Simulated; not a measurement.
# PdCs2I6, r2SCAN: a self-consistent calculation at fixed positions

Program: an electronic-structure code (development build), plane waves with its own PAW datasets. The cell is disordered. It was generated, and needn't be a real material.

## Input

Lengths are in Å, energies in eV and positions fractional. Keys for the starting density, mixing and convergence are left out.

```yaml
crystal:
  lattice:
    - [6.351364, 1.409369, 1.195258]
    - [1.203317, 8.083148, 0.52852]
    - [-1.324133, -0.159999, 7.596323]
  atoms:
    - { symbol: Pd, position: [0.016582, 0.167381, 0.943843] }
    - { symbol: Cs, position: [0.415974, 0.122492, 0.316958] }
    - { symbol: Cs, position: [0.048761, 0.714871, 0.136291] }
    - { symbol: I, position: [0.187982, 0.8827, 0.653912] }
    - { symbol: I, position: [0.12707, 0.521701, 0.60183] }
    - { symbol: I, position: [0.766251, 0.336898, 0.549129] }
    - { symbol: I, position: [0.662606, 0.459212, 0.158251] }
    - { symbol: I, position: [0.476526, 0.242778, 0.839403] }
    - { symbol: I, position: [0.66113, 0.666241, 0.78936] }
kpoints:
  mp_grid: { grid: [3, 3, 3], shift: [0.5, 0.5, 0.0] }
magnetization:
  spin_polarized: false
scf:
  occupations: { method: cold, width: 0.1713 }
  lower_state_search: "off"
hamiltonian:
  pseudopotentials: { kind: paw }
  xc: r2scan
basis:
  ecutwfc: 500
```

## Result

- Free energy: -63527.2022 eV per cell, -7058.5780 eV per atom (its zero depends on the PAW datasets)
- Energy extrapolated to zero smearing: -63527.1934 eV per cell
- Valence electrons: 138
- k-points at the start of the run: 14
- Spin: not polarised

Electrons near each atom are the smooth valence density's integral over a sphere (radii in Å: Pd 1.40, Cs 1.40, I 1.40). The spheres may overlap, only waves up to 11 Å⁻¹ are summed, and the values aren't ionic charges.

| Atom | Electrons |
|---|---|
| Pd 1 | 16.93 |
| Cs 2 | 6.67 |
| Cs 3 | 6.67 |
| I 4 | 15.01 |
| I 5 | 15.06 |
| I 6 | 15.01 |
| I 7 | 15.03 |
| I 8 | 15.05 |
| I 9 | 15.05 |

Long-wave Fourier components of the smooth valence density, as its integral over the cell times exp(-iG·r), in electrons:

| h k l | d, Å | Re | Im |
|---|---|---|---|
| 0 0 1 | 7.711 | 2.01 | 35.8 |
| 0 1 0 | 7.630 | -22.1 | -19.3 |
| 1 0 0 | 6.163 | 3.83 | 6.44 |
| 1 1 0 | 5.969 | 17.8 | -18.6 |
| 0 1 1 | 5.467 | 5.09 | -6.01 |
| 0 1 -1 | 5.381 | 11.1 | -12.1 |
| 1 0 1 | 4.820 | 3.76 | 12.2 |
| 1 0 -1 | 4.809 | -14.2 | 5.34 |
| 1 1 1 | 4.754 | 3.02 | -9.90 |
| 1 1 -1 | 4.687 | -3.51 | -6.95 |
| 1 -1 0 | 4.119 | -3.42 | -31.0 |
| 1 2 0 | 3.948 | 4.63 | -10.3 |
| 0 0 2 | 3.856 | -4.69 | -16.4 |
| 0 2 0 | 3.815 | -11.0 | -4.43 |

This state isn't known to be the ground state.
